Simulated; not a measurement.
# Cl4Sn4Rh4, r2SCAN: a self-consistent calculation at fixed positions

Program: an electronic-structure code (development build), plane waves with its own PAW datasets. The cell is a known structure type with other elements put in, then strained and with its atoms displaced. It was generated, and needn't be a real material.

## Input

Lengths are in Å, energies in eV and positions fractional. Keys for the starting density, mixing and convergence are left out.

```yaml
crystal:
  lattice:
    - [7.126662, -0.040703, 0.030921]
    - [-0.024359, 4.3218, -0.022793]
    - [0.037994, -0.046798, 8.975087]
  atoms:
    - { symbol: Cl, position: [0.034526, 0.247385, 0.821225] }
    - { symbol: Cl, position: [0.484804, 0.714695, 0.336055] }
    - { symbol: Cl, position: [0.555357, 0.254377, 0.677761] }
    - { symbol: Cl, position: [0.967533, 0.729721, 0.1608] }
    - { symbol: Sn, position: [0.13039, 0.240164, 0.479605] }
    - { symbol: Sn, position: [0.370849, 0.732268, 0.956189] }
    - { symbol: Sn, position: [0.650413, 0.266527, 0.051679] }
    - { symbol: Sn, position: [0.820776, 0.746275, 0.560908] }
    - { symbol: Rh, position: [0.730954, 0.288905, 0.359385] }
    - { symbol: Rh, position: [0.778531, 0.725618, 0.867067] }
    - { symbol: Rh, position: [0.26568, 0.224241, 0.134834] }
    - { symbol: Rh, position: [0.233624, 0.780713, 0.635102] }
kpoints:
  mp_grid: { grid: [3, 4, 2], shift: [0.0, 0.5, 0.5] }
magnetization:
  spin_polarized: false
scf:
  occupations: { method: cold, width: 0.2008 }
  lower_state_search: "off"
hamiltonian:
  pseudopotentials: { kind: paw }
  xc: r2scan
basis:
  ecutwfc: 500
```

## Result

- Free energy: -54148.7647 eV per cell, -4512.3971 eV per atom (its zero depends on the PAW datasets)
- Energy extrapolated to zero smearing: -54148.7876 eV per cell
- Valence electrons: 152
- k-points at the start of the run: 12
- Spin: not polarised

Electrons near each atom are the smooth valence density's integral over a sphere (radii in Å: Cl 1.28, Sn 1.40, Rh 1.40). The spheres may overlap, only waves up to 11 Å⁻¹ are summed, and the values aren't ionic charges.

| Atom | Electrons |
|---|---|
| Cl 1 | 6.14 |
| Cl 2 | 6.14 |
| Cl 3 | 6.13 |
| Cl 4 | 6.11 |
| Sn 5 | 12.14 |
| Sn 6 | 12.11 |
| Sn 7 | 12.13 |
| Sn 8 | 12.10 |
| Rh 9 | 15.95 |
| Rh 10 | 15.96 |
| Rh 11 | 15.93 |
| Rh 12 | 16.00 |

Long-wave Fourier components of the smooth valence density, as its integral over the cell times exp(-iG·r), in electrons:

| h k l | d, Å | Re | Im |
|---|---|---|---|
| 0 0 1 | 8.975 | 0.57 | 2.69 |
| 1 0 0 | 7.126 | -0.90 | 4.41 |
| 1 0 1 | 5.604 | -14.2 | 6.14 |
| 1 0 -1 | 5.558 | -15.7 | -7.22 |
| 0 0 2 | 4.487 | 16.9 | -5.75 |
| 0 1 0 | 4.321 | -4.18 | 0.03 |
| 0 1 -1 | 3.909 | 30.6 | -1.92 |
| 0 1 1 | 3.878 | -33.8 | 2.98 |
| 1 0 2 | 3.812 | -31.0 | -3.24 |
| 1 0 -2 | 3.783 | 29.5 | 0.21 |
| 1 -1 0 | 3.714 | 3.35 | -12.7 |
| 1 1 0 | 3.677 | 1.17 | -7.27 |
| 2 0 0 | 3.563 | -41.4 | -2.32 |
| 1 -1 1 | 3.448 | 2.62 | 0.07 |

This state isn't known to be the ground state.
